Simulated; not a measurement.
# Ag6Tl2, r2SCAN: a self-consistent calculation at fixed positions

Program: an electronic-structure code (development build), plane waves with its own PAW datasets. The cell is a known structure type with other elements put in, at an estimated volume. It was generated, and needn't be a real material.

## Input

Lengths are in Å, energies in eV and positions fractional. Keys for the starting density, mixing and convergence are left out.

```yaml
crystal:
  lattice:
    - [6.105839, 0.0, 0.0]
    - [0.0, 4.890605, 0.0]
    - [0.0, 0.0, 5.304039]
  atoms:
    - { symbol: Ag, position: [0.0, 0.25, 0.6631] }
    - { symbol: Ag, position: [0.5, 0.25, 0.6631] }
    - { symbol: Ag, position: [0.5, 0.75, 0.3369] }
    - { symbol: Ag, position: [0.0, 0.75, 0.3369] }
    - { symbol: Ag, position: [0.25, 0.75, 0.8277] }
    - { symbol: Ag, position: [0.75, 0.25, 0.1723] }
    - { symbol: Tl, position: [0.25, 0.25, 0.1687] }
    - { symbol: Tl, position: [0.75, 0.75, 0.8313] }
kpoints:
  mp_grid: { grid: [3, 4, 4], shift: [0.0, 0.5, 0.0] }
magnetization:
  spin_polarized: false
scf:
  occupations: { method: fermi_dirac }
  lower_state_search: "off"
hamiltonian:
  pseudopotentials: { kind: paw }
  xc: r2scan
basis:
  ecutwfc: 500
```

## Result

- Free energy: -68540.2036 eV per cell, -8567.5255 eV per atom (its zero depends on the PAW datasets)
- Energy extrapolated to zero smearing: -68540.1537 eV per cell
- Valence electrons: 140
- k-points at the start of the run: 12
- Spin: not polarised

Electrons near each atom are the smooth valence density's integral over a sphere (radii in Å: Ag 1.40, Tl 1.40). The spheres may overlap, only waves up to 11 Å⁻¹ are summed, and the values aren't ionic charges.

| Atom | Electrons |
|---|---|
| Ag 1 | 18.03 |
| Ag 2 | 18.03 |
| Ag 3 | 18.03 |
| Ag 4 | 18.03 |
| Ag 5 | 18.02 |
| Ag 6 | 18.02 |
| Tl 7 | 11.34 |
| Tl 8 | 11.34 |

Long-wave Fourier components of the smooth valence density, as its integral over the cell times exp(-iG·r), in electrons:

| h k l | d, Å | Re | Im |
|---|---|---|---|
| 0 0 1 | 5.304 | -8.66 | 0.00 |
| 1 0 1 | 4.004 | 10.9 | 0.00 |
| 1 0 -1 | 4.004 | -10.9 | 0.00 |
| 1 1 0 | 3.817 | 12.0 | 0.00 |
| 1 -1 0 | 3.817 | -12.0 | 0.00 |
| 0 1 1 | 3.595 | 9.09 | 0.00 |
| 0 1 -1 | 3.595 | -9.09 | 0.00 |
| 1 1 1 | 3.098 | 5.13 | 0.00 |
| 1 1 -1 | 3.098 | 5.13 | 0.00 |
| 1 -1 1 | 3.098 | -5.13 | 0.00 |
| 1 -1 -1 | 3.098 | -5.13 | 0.00 |
| 2 0 0 | 3.053 | 11.5 | 0.00 |
| 0 0 2 | 2.652 | -40.1 | 0.00 |
| 2 0 1 | 2.646 | -40.2 | 0.00 |

This state isn't known to be the ground state.
